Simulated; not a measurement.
# F4Os2, PBE with spin-orbit coupling: a self-consistent calculation at fixed positions

Program: an electronic-structure code (development build), plane waves with its own PAW datasets. The cell is a known structure type with other elements put in, at an estimated volume. It was generated, and needn't be a real material.

## Input

Lengths are in Å, energies in eV and positions fractional. Keys for the starting density, mixing and convergence are left out.

```yaml
crystal:
  lattice:
    - [3.094901, 0.0, 0.0]
    - [0.0, 3.094901, 0.0]
    - [0.0, 0.0, 6.323541]
  atoms:
    - { symbol: F, position: [0.0, 0.0, 0.0] }
    - { symbol: F, position: [0.5, 0.5, 0.0] }
    - { symbol: F, position: [0.5, 0.0, 0.63] }
    - { symbol: F, position: [0.0, 0.5, 0.37] }
    - { symbol: Os, position: [0.5, 0.0, 0.27], spin: 2, spin_axis: [0.0, 0.0, 1.0] }
    - { symbol: Os, position: [0.0, 0.5, 0.73], spin: -2, spin_axis: [0.0, 0.0, 1.0] }
kpoints:
  mp_grid: { grid: [6, 6, 3], shift: [0.5, 0.5, 0.5] }
magnetization:
  noncollinear: true
  spin_orbit: true
scf:
  occupations: { method: fermi_dirac }
hamiltonian:
  pseudopotentials: { kind: paw_fr }
  xc: pbe
basis:
  ecutwfc: 420
```

## Result

- Free energy: -26046.8875 eV per cell, -4341.1479 eV per atom (its zero depends on the PAW datasets)
- Energy extrapolated to zero smearing: -26046.8327 eV per cell
- Valence electrons: 60
- k-points at the start of the run: 15
- Spin: spinor wavefunctions
- Total spin moment of the cell: about (0.0, 0.0, 0.0) μB

Electrons near each atom are the smooth valence density's integral over a sphere (radii in Å: F 0.96, Os 1.40). The spheres may overlap, only waves up to 11 Å⁻¹ are summed, and the values aren't ionic charges. The spin moments are the program's own, under a smooth weight round each atom that overlaps its neighbours', so an atom can show some of a neighbour's spin and they needn't add up to the total.

| Atom | Electrons | Spin moment (x, y, z), μB |
|---|---|---|
| F 1 | 6.75 | 0.00, 0.00, 0.00 |
| F 2 | 6.75 | 0.00, 0.00, 0.00 |
| F 3 | 6.75 | 0.00, 0.00, -0.29 |
| F 4 | 6.75 | 0.00, 0.00, 0.29 |
| Os 5 | 14.46 | 0.00, 0.00, 2.17 |
| Os 6 | 14.46 | 0.00, 0.00, -2.17 |

Long-wave Fourier components of the smooth valence density, as its integral over the cell times exp(-iG·r), in electrons:

| h k l | d, Å | Re | Im |
|---|---|---|---|
| 0 0 1 | 6.324 | 0.80 | 0.00 |
| 0 0 2 | 3.162 | -8.03 | 0.00 |
| 0 1 1 | 2.780 | 0.00 | -9.05 |
| 0 1 -1 | 2.780 | 0.00 | 9.05 |
| 1 0 1 | 2.780 | 0.00 | 9.05 |
| 1 0 -1 | 2.780 | 0.00 | -9.05 |
| 0 1 2 | 2.212 | 0.00 | -5.57 |
| 0 1 -2 | 2.212 | 0.00 | 5.57 |
| 1 0 2 | 2.212 | 0.00 | 5.57 |
| 1 0 -2 | 2.212 | 0.00 | -5.57 |
| 1 1 0 | 2.188 | -12.0 | 0.00 |
| 1 -1 0 | 2.188 | -12.0 | 0.00 |
| 0 0 3 | 2.108 | 19.3 | 0.00 |
| 1 1 1 | 2.068 | 15.2 | 0.00 |

This state isn't known to be the ground state.
